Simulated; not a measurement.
# Ru4S8, a composed functional: a self-consistent calculation at fixed positions

Program: an electronic-structure code (development build), plane waves with its own PAW datasets. The cell is a known structure type with other elements put in, then strained and with its atoms displaced. It was generated, and needn't be a real material.

## Input

Lengths are in Å, energies in eV and positions fractional. Keys for the starting density, mixing and convergence are left out.

```yaml
crystal:
  lattice:
    - [5.512376, -0.160396, 0.006808]
    - [-0.160396, 5.616032, 0.08895]
    - [0.006808, 0.08895, 5.806832]
  atoms:
    - { symbol: Ru, position: [0.969586, 0.004711, 0.011163] }
    - { symbol: Ru, position: [0.511669, 0.004291, 0.508293] }
    - { symbol: Ru, position: [0.478641, 0.479557, 0.972649] }
    - { symbol: Ru, position: [0.995496, 0.464765, 0.487745] }
    - { symbol: S, position: [0.383356, 0.38617, 0.403339] }
    - { symbol: S, position: [0.153159, 0.575245, 0.911709] }
    - { symbol: S, position: [0.862515, 0.090655, 0.627221] }
    - { symbol: S, position: [0.617983, 0.888616, 0.09477] }
    - { symbol: S, position: [0.553245, 0.631844, 0.643359] }
    - { symbol: S, position: [0.887245, 0.412843, 0.115827] }
    - { symbol: S, position: [0.106753, 0.908986, 0.40057] }
    - { symbol: S, position: [0.372848, 0.129507, 0.886807] }
kpoints:
  mp_grid: { grid: [3, 3, 3], shift: [0.0, 0.5, 0.5] }
magnetization:
  spin_polarized: false
scf:
  occupations: { method: fermi_dirac }
  lower_state_search: "off"
hamiltonian:
  pseudopotentials: { kind: paw }
  xc: { exchange: r2scan, correlation: pbe }
basis:
  ecutwfc: 500
```

## Result

- Free energy: -30810.7758 eV per cell, -2567.5646 eV per atom (its zero depends on the PAW datasets)
- Energy extrapolated to zero smearing: -30810.7744 eV per cell
- Valence electrons: 112
- k-points at the start of the run: 14
- Spin: not polarised

Electrons near each atom are the smooth valence density's integral over a sphere (radii in Å: Ru 1.40, S 1.32). The spheres may overlap, only waves up to 11 Å⁻¹ are summed, and the values aren't ionic charges.

| Atom | Electrons |
|---|---|
| Ru 1 | 15.59 |
| Ru 2 | 15.74 |
| Ru 3 | 16.34 |
| Ru 4 | 15.35 |
| S 5 | 5.67 |
| S 6 | 6.24 |
| S 7 | 5.95 |
| S 8 | 5.77 |
| S 9 | 5.91 |
| S 10 | 5.78 |
| S 11 | 5.56 |
| S 12 | 5.81 |

Long-wave Fourier components of the smooth valence density, as its integral over the cell times exp(-iG·r), in electrons:

| h k l | d, Å | Re | Im |
|---|---|---|---|
| 0 0 1 | 5.805 | 0.86 | 2.45 |
| 0 1 0 | 5.607 | 0.28 | -5.84 |
| 1 0 0 | 5.505 | -1.67 | 0.23 |
| 0 1 1 | 4.097 | -1.76 | 0.19 |
| 1 -1 0 | 4.047 | 1.34 | 8.74 |
| 1 0 1 | 4.002 | 1.11 | -6.53 |
| 1 0 -1 | 3.987 | -0.91 | 6.37 |
| 0 1 -1 | 3.971 | -1.84 | 1.95 |
| 1 1 0 | 3.820 | -0.03 | 4.50 |
| 1 -1 -1 | 3.351 | 33.8 | -2.06 |
| 1 -1 1 | 3.289 | 29.6 | 2.53 |
| 1 1 1 | 3.227 | 28.4 | 7.64 |
| 1 1 -1 | 3.156 | 30.0 | 2.96 |
| 0 0 2 | 2.902 | 40.3 | 2.13 |

This state isn't known to be the ground state.
